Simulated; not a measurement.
# Pt4Ho2, PBE: a self-consistent calculation at fixed positions

Program: an electronic-structure code (development build), plane waves with its own PAW datasets. The cell matches entry 1537883 of the Crystallography Open Database, at 1.040 times its volume per atom.

## Input

Lengths are in Å, energies in eV and positions fractional. Keys for the starting density, mixing and convergence are left out.

```yaml
crystal:
  lattice:
    - [0.0, 3.84236646, 3.84236646]
    - [3.84236646, 0.0, 3.84236646]
    - [3.84236646, 3.84236646, 0.0]
  atoms:
    - { symbol: Pt, position: [0.625, 0.625, 0.625], spin: 0.0 }
    - { symbol: Pt, position: [0.125, 0.625, 0.625], spin: 0.0 }
    - { symbol: Pt, position: [0.625, 0.625, 0.125], spin: 0.0 }
    - { symbol: Pt, position: [0.625, 0.125, 0.625], spin: 0.0 }
    - { symbol: Ho, position: [0.0, 0.0, 0.0], spin: 4.0 }
    - { symbol: Ho, position: [0.25, 0.25, 0.25], spin: 4.0 }
kpoints:
  mp_grid: { grid: [4, 4, 4], shift: [0.0, 0.0, 0.0] }
magnetization:
  spin_polarized: true
scf:
  occupations: { method: gaussian, width: 0.0152 }
hamiltonian:
  pseudopotentials: { kind: paw }
  xc: pbe
basis:
  ecutwfc: 420
```

## Result

- Free energy: -72737.1484 eV per cell, -12122.8581 eV per atom (its zero depends on the PAW datasets)
- Energy extrapolated to zero smearing: -72737.1469 eV per cell
- Valence electrons: 114
- k-points at the start of the run: 36 (the crystal's symmetry wasn't imposed)
- Spin: collinear
- Total spin moment of the cell: about 7.2 μB

Electrons near each atom are the smooth valence density's integral over a sphere (radii in Å: Pt 1.40, Ho 1.40). The spheres may overlap, only waves up to 11 Å⁻¹ are summed, and the values aren't ionic charges. The spin moments are the program's own, from other spheres that don't overlap.

| Atom | Electrons | Spin moment, μB |
|---|---|---|
| Pt 1 | 17.10 | 0.02 |
| Pt 2 | 17.10 | 0.02 |
| Pt 3 | 17.10 | 0.03 |
| Pt 4 | 17.10 | 0.02 |
| Ho 5 | 18.90 | 3.56 |
| Ho 6 | 18.90 | 3.56 |

Long-wave Fourier components of the smooth valence density, as its integral over the cell times exp(-iG·r), in electrons:

| h k l | d, Å | Re | Im |
|---|---|---|---|
| 0 0 1 | 4.437 | -3.38 | 3.38 |
| 0 1 0 | 4.437 | -3.38 | 3.38 |
| 1 0 0 | 4.437 | -3.38 | 3.38 |
| 1 1 1 | 4.437 | -3.38 | -3.38 |
| 0 1 -1 | 2.717 | 25.0 | 0.00 |
| 1 0 -1 | 2.717 | 25.0 | 0.00 |
| 1 1 2 | 2.717 | 25.0 | 0.00 |
| 1 2 1 | 2.717 | 25.0 | 0.00 |
| 1 -1 0 | 2.717 | 25.0 | 0.00 |
| 2 1 1 | 2.717 | 25.0 | 0.00 |
| 0 1 2 | 2.317 | 22.4 | 22.4 |
| 0 2 1 | 2.317 | 22.4 | 22.4 |
| 1 0 2 | 2.317 | 22.4 | 22.4 |
| 1 1 -1 | 2.317 | 22.4 | -22.4 |

This state isn't known to be the ground state. An open f shell has many self-consistent states, and a run often ends in a higher one.
